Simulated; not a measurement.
# Ir2Si2La, r2SCAN: a self-consistent calculation at fixed positions

Program: an electronic-structure code (development build), plane waves with its own PAW datasets. The cell is a known structure type with other elements put in, at an estimated volume. It was generated, and needn't be a real material.

## Input

Lengths are in Å, energies in eV and positions fractional. Keys for the starting density, mixing and convergence are left out.

```yaml
crystal:
  lattice:
    - [0.0, 4.251242, 0.0]
    - [4.251242, 0.0, 0.0]
    - [2.125621, 2.125621, -5.09243]
  atoms:
    - { symbol: Ir, position: [0.75, 0.25, 0.5] }
    - { symbol: Ir, position: [0.25, 0.75, 0.5] }
    - { symbol: Si, position: [0.375, 0.375, 0.25] }
    - { symbol: Si, position: [0.625, 0.625, 0.75] }
    - { symbol: La, position: [0.0, 0.0, 0.0] }
kpoints:
  mp_grid: { grid: [5, 5, 4], shift: [0.5, 0.5, 0.0] }
magnetization:
  spin_polarized: false
scf:
  occupations: { method: gaussian, width: 0.091 }
  lower_state_search: "off"
hamiltonian:
  pseudopotentials: { kind: paw }
  xc: r2scan
basis:
  ecutwfc: 500
```

## Result

- Free energy: -31445.6702 eV per cell, -6289.1340 eV per atom (its zero depends on the PAW datasets)
- Energy extrapolated to zero smearing: -31445.6658 eV per cell
- Valence electrons: 53
- k-points at the start of the run: 33
- Spin: not polarised

Electrons near each atom are the smooth valence density's integral over a sphere (radii in Å: Ir 1.40, Si 1.40, La 1.40). The spheres may overlap, only waves up to 11 Å⁻¹ are summed, and the values aren't ionic charges.

| Atom | Electrons |
|---|---|
| Ir 1 | 16.10 |
| Ir 2 | 16.10 |
| Si 3 | 3.74 |
| Si 4 | 3.74 |
| La 5 | 8.20 |

Long-wave Fourier components of the smooth valence density, as its integral over the cell times exp(-iG·r), in electrons:

| h k l | d, Å | Re | Im |
|---|---|---|---|
| 0 0 1 | 5.092 | -20.6 | 0.00 |
| 0 1 0 | 3.923 | 3.14 | 0.00 |
| 0 1 1 | 3.923 | 3.14 | 0.00 |
| 1 0 0 | 3.923 | 3.14 | 0.00 |
| 1 0 1 | 3.923 | 3.14 | 0.00 |
| 1 1 1 | 3.006 | -14.0 | 0.00 |
| 1 -1 0 | 3.006 | -14.0 | 0.00 |
| 0 1 2 | 2.653 | 4.10 | 0.00 |
| 0 1 -1 | 2.653 | 4.09 | 0.00 |
| 1 0 2 | 2.653 | 4.10 | 0.00 |
| 1 0 -1 | 2.653 | 4.09 | 0.00 |
| 1 1 0 | 2.589 | 19.8 | 0.00 |
| 1 1 2 | 2.589 | 19.8 | 0.00 |
| 1 -1 1 | 2.589 | 19.8 | 0.00 |

This state isn't known to be the ground state.
